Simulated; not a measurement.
# Hg2P2S2, r2SCAN: a self-consistent calculation at fixed positions

Program: an electronic-structure code (development build), plane waves with its own PAW datasets. The cell is a known structure type with other elements put in, at an estimated volume, with no exact symmetry. It was generated, and needn't be a real material.

## Input

Lengths are in Å, energies in eV and positions fractional. Keys for the starting density, mixing and convergence are left out.

```yaml
crystal:
  lattice:
    - [0.02476774, 0.01496936, 5.06672913]
    - [3.77851059, -0.03383633, 0.01802141]
    - [1.81841029, 6.23304368, -2.50553521]
  atoms:
    - { symbol: Hg, position: [0.606452, 0.921654, 0.240717] }
    - { symbol: Hg, position: [0.340028, 0.035963, 0.721031] }
    - { symbol: P, position: [0.352155, 0.383435, 0.985778] }
    - { symbol: P, position: [0.766061, 0.43754, 0.024784] }
    - { symbol: S, position: [0.22799, 0.765448, 0.454249] }
    - { symbol: S, position: [0.755813, 0.215796, 0.583105] }
kpoints:
  mp_grid: { grid: [4, 5, 3], shift: [0.0, 0.0, 0.0] }
magnetization:
  spin_polarized: false
scf:
  occupations: { method: fermi_dirac }
  lower_state_search: "off"
hamiltonian:
  pseudopotentials: { kind: paw }
  xc: r2scan
basis:
  ecutwfc: 500
```

## Result

- Free energy: -30980.3907 eV per cell, -5163.3984 eV per atom (its zero depends on the PAW datasets)
- Energy extrapolated to zero smearing: -30980.3361 eV per cell
- Valence electrons: 62
- k-points at the start of the run: 31
- Spin: not polarised

Electrons near each atom are the smooth valence density's integral over a sphere (radii in Å: Hg 1.40, P 1.39, S 1.32). The spheres may overlap, only waves up to 11 Å⁻¹ are summed, and the values aren't ionic charges.

| Atom | Electrons |
|---|---|
| Hg 1 | 18.83 |
| Hg 2 | 18.84 |
| P 3 | 5.21 |
| P 4 | 4.58 |
| S 5 | 5.34 |
| S 6 | 5.14 |

Long-wave Fourier components of the smooth valence density, as its integral over the cell times exp(-iG·r), in electrons:

| h k l | d, Å | Re | Im |
|---|---|---|---|
| 0 0 1 | 6.257 | -3.53 | 0.58 |
| 1 0 0 | 4.706 | -22.2 | -2.96 |
| 1 0 -1 | 4.686 | -22.3 | 0.15 |
| 0 1 0 | 3.635 | 23.5 | 1.00 |
| 0 1 1 | 3.598 | 5.73 | -0.37 |
| 1 0 1 | 3.230 | 16.3 | 6.27 |
| 1 0 -2 | 3.211 | 14.1 | -1.96 |
| 0 0 2 | 3.128 | -17.4 | -7.25 |
| 1 1 0 | 3.043 | -15.7 | -5.91 |
| 1 -1 -1 | 3.015 | -16.2 | 0.96 |
| 0 1 -1 | 2.826 | -14.5 | -2.24 |
| 0 1 2 | 2.775 | -26.0 | -8.99 |
| 1 1 -1 | 2.748 | -12.3 | -2.37 |
| 1 -1 0 | 2.735 | -11.9 | -1.32 |

This state isn't known to be the ground state.
